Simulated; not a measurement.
# NaLuH3, r2SCAN +U: a self-consistent calculation at fixed positions

Program: an electronic-structure code (development build), plane waves with its own PAW datasets. The cell is a known structure type with other elements put in, at an estimated volume. It was generated, and needn't be a real material.

## Input

Lengths are in Å, energies in eV and positions fractional. Keys for the starting density, mixing and convergence are left out.

```yaml
crystal:
  lattice:
    - [3.570478, 0.0, 0.0]
    - [0.0, 3.570478, 0.0]
    - [0.0, 0.0, 3.570478]
  atoms:
    - { symbol: Na, position: [0.5, 0.5, 0.5] }
    - { symbol: Lu, position: [0.0, 0.0, 0.0] }
    - { symbol: H, position: [0.0, 0.0, 0.5] }
    - { symbol: H, position: [0.5, 0.0, 0.0] }
    - { symbol: H, position: [0.0, 0.5, 0.0] }
kpoints:
  mp_grid: { grid: [5, 5, 5], shift: [0.5, 0.5, 0.5] }
magnetization:
  spin_polarized: false
scf:
  occupations: { method: fermi_dirac }
  lower_state_search: "off"
hamiltonian:
  pseudopotentials: { kind: paw }
  xc: r2scan
  hubbard:
    projectors: all-electron-ortho-atomic
    sites: [{ species: Lu, l: f, u_eff: 4.13 }]
basis:
  ecutwfc: 500
```

## Result

- Free energy: -16279.4771 eV per cell, -3255.8954 eV per atom (its zero depends on the PAW datasets)
- Energy extrapolated to zero smearing: -16279.4507 eV per cell
- Valence electrons: 37
- k-points at the start of the run: 10
- Spin: not polarised

Electrons near each atom are the smooth valence density's integral over a sphere (radii in Å: Na 1.40, Lu 1.40, H 0.66). The spheres may overlap, only waves up to 11 Å⁻¹ are summed, and the values aren't ionic charges.

| Atom | Electrons |
|---|---|
| Na 1 | 8.51 |
| Lu 2 | 23.62 |
| H 3 | 0.82 |
| H 4 | 0.82 |
| H 5 | 0.82 |

Eigenvalues of the Hubbard occupation matrices (for one spin):

- Lu 2 4f: 1.00 1.00 1.00 1.00 1.00 1.00 1.00

Long-wave Fourier components of the smooth valence density, as its integral over the cell times exp(-iG·r), in electrons:

| h k l | d, Å | Re | Im |
|---|---|---|---|
| 0 0 1 | 3.571 | 12.7 | 0.00 |
| 0 1 0 | 3.571 | 12.7 | 0.00 |
| 1 0 0 | 3.571 | 12.7 | 0.00 |
| 0 1 1 | 2.525 | 20.8 | 0.00 |
| 0 1 -1 | 2.525 | 20.8 | 0.00 |
| 1 0 1 | 2.525 | 20.8 | 0.00 |
| 1 0 -1 | 2.525 | 20.8 | 0.00 |
| 1 1 0 | 2.525 | 20.8 | 0.00 |
| 1 -1 0 | 2.525 | 20.8 | 0.00 |
| 1 1 1 | 2.061 | 5.85 | 0.00 |
| 1 1 -1 | 2.061 | 5.85 | 0.00 |
| 1 -1 1 | 2.061 | 5.85 | 0.00 |
| 1 -1 -1 | 2.061 | 5.85 | 0.00 |
| 0 0 2 | 1.785 | 17.4 | 0.00 |

This state isn't known to be the ground state.
